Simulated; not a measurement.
# Rh2Fe2, HSE06: a self-consistent calculation at fixed positions

Program: an electronic-structure code (development build), plane waves with its own PAW datasets. The cell is strained, with displaced atoms. It was generated, and needn't be a real material.

## Input

Lengths are in Å, energies in eV and positions fractional. Keys for the starting density, mixing and convergence are left out.

```yaml
crystal:
  lattice:
    - [2.988089, 0.002597, -2.989054]
    - [0.003617, 2.986292, 0.00102]
    - [2.982279, 0.004637, 2.983244]
  atoms:
    - { symbol: Rh, position: [0.995453, 0.480502, 0.547657], spin: 1.0 }
    - { symbol: Rh, position: [0.512168, 0.456767, 0.87567], spin: 1.0 }
    - { symbol: Fe, position: [0.013032, 0.989565, 0.914007], spin: 4.0 }
    - { symbol: Fe, position: [0.503459, 0.047784, 0.463394], spin: 4.0 }
kpoints:
  mp_grid: { grid: [3, 4, 3], shift: [0, 0, 0] }
magnetization:
  spin_polarized: true
scf:
  occupations: { method: fermi_dirac }
hamiltonian:
  pseudopotentials: { kind: paw }
  xc: hse06
basis:
  ecutwfc: 420
```

## Result

The hybrid ran on the mesh above. Its free energy and density were then corrected to a 4×6×4 mesh, by adding the change that a PBE run showed between the two meshes.

- Free energy: -21766.0398 eV per cell, -5441.5100 eV per atom (its zero depends on the PAW datasets)
- Valence electrons: 66
- k-points at the start of the run: 19
- Spin: collinear
- Total spin moment of the cell: about 8.7 μB

Electrons near each atom are the smooth valence density's integral over a sphere (radii in Å: Rh 1.40, Fe 1.40). The spheres may overlap, only waves up to 11 Å⁻¹ are summed, and the values aren't ionic charges. The spin moments are the program's own, from other spheres that don't overlap.

| Atom | Electrons | Spin moment, μB |
|---|---|---|
| Rh 1 | 16.98 | 0.81 |
| Rh 2 | 16.85 | 0.83 |
| Fe 3 | 16.26 | 3.32 |
| Fe 4 | 15.99 | 3.32 |

Long-wave Fourier components of the smooth valence density, as the integral over the cell of the density times exp(-iG·r), in electrons:

| h k l | d, Å | Re | Im |
|---|---|---|---|
| 1 0 0 | 4.226 | 0.00 | 0.61 |
| 0 0 1 | 4.218 | -4.84 | 17.2 |
| 0 1 0 | 2.986 | 1.18 | -6.84 |
| 1 0 -1 | 2.986 | 3.03 | -4.80 |
| 1 0 1 | 2.985 | 2.76 | 3.31 |
| 1 1 0 | 2.440 | 0.45 | 3.37 |
| 0 1 1 | 2.440 | 2.54 | -2.76 |
| 1 -1 0 | 2.438 | -0.23 | -6.35 |
| 0 1 -1 | 2.435 | 0.57 | 8.27 |
| 1 1 1 | 2.114 | 27.5 | 8.50 |
| 2 0 0 | 2.113 | 31.9 | -2.51 |
| 1 -1 -1 | 2.112 | 25.7 | -10.2 |
| 1 1 -1 | 2.111 | 27.4 | -10.1 |
| 0 0 2 | 2.109 | 17.9 | 14.7 |

This state isn't known to be the ground state. The atoms' spin moments are those before the correction to the finer mesh.
